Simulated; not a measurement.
# Se4Ta2Na2, r2SCAN: a self-consistent calculation at fixed positions

Program: an electronic-structure code (development build), plane waves with its own PAW datasets. The cell is a known structure type with other elements put in, at an estimated volume. It was generated, and needn't be a real material.

## Input

Lengths are in Å, energies in eV and positions fractional. Keys for the starting density, mixing and convergence are left out.

```yaml
crystal:
  lattice:
    - [1.742784, 3.018585, 0.0]
    - [-1.742784, 3.018585, 0.0]
    - [0.0, 0.0, 15.408292]
  atoms:
    - { symbol: Se, position: [0.3333, 0.3334, 0.141] }
    - { symbol: Se, position: [0.6666, 0.6667, 0.641] }
    - { symbol: Se, position: [0.3333, 0.3334, 0.359] }
    - { symbol: Se, position: [0.6667, 0.6667, 0.859] }
    - { symbol: Ta, position: [0.0, 0.0, 0.25] }
    - { symbol: Ta, position: [0.0, 0.0, 0.75] }
    - { symbol: Na, position: [0.0, 0.0, 0.0] }
    - { symbol: Na, position: [0.0, 0.0, 0.5] }
kpoints:
  mp_grid: { grid: [6, 6, 2], shift: [0.0, 0.0, 0.5] }
magnetization:
  spin_polarized: false
scf:
  occupations: { method: fermi_dirac, width: 0.0948 }
  lower_state_search: "off"
hamiltonian:
  pseudopotentials: { kind: paw }
  xc: r2scan
basis:
  ecutwfc: 500
```

## Result

- Free energy: -44787.0693 eV per cell, -5598.3837 eV per atom (its zero depends on the PAW datasets)
- Energy extrapolated to zero smearing: -44787.0668 eV per cell
- Valence electrons: 108
- k-points at the start of the run: 21
- Spin: not polarised

Electrons near each atom are the smooth valence density's integral over a sphere (radii in Å: Se 1.40, Ta 1.40, Na 1.40). The spheres may overlap, only waves up to 11 Å⁻¹ are summed, and the values aren't ionic charges.

| Atom | Electrons |
|---|---|
| Se 1 | 15.28 |
| Se 2 | 15.28 |
| Se 3 | 15.28 |
| Se 4 | 15.28 |
| Ta 5 | 11.20 |
| Ta 6 | 11.20 |
| Na 7 | 8.25 |
| Na 8 | 8.25 |

Long-wave Fourier components of the smooth valence density, as its integral over the cell times exp(-iG·r), in electrons:

| h k l | d, Å | Re | Im |
|---|---|---|---|
| 0 0 2 | 7.704 | -18.3 | 0.00 |
| 0 0 4 | 3.852 | -15.1 | 0.00 |
| 0 1 0 | 3.019 | 4.57 | 0.01 |
| 1 0 0 | 3.019 | 4.58 | 0.00 |
| 1 1 0 | 3.019 | 4.58 | 0.00 |
| 0 1 1 | 2.962 | -29.0 | 0.01 |
| 0 1 -1 | 2.962 | 29.0 | -0.01 |
| 1 0 1 | 2.962 | -29.0 | 0.00 |
| 1 0 -1 | 2.962 | 29.0 | 0.01 |
| 1 1 1 | 2.962 | 29.0 | 0.00 |
| 1 1 -1 | 2.962 | -29.0 | 0.01 |
| 0 1 2 | 2.811 | 5.10 | 0.00 |
| 0 1 -2 | 2.811 | 5.10 | 0.00 |
| 1 0 2 | 2.811 | 5.10 | 0.01 |

This state isn't known to be the ground state.
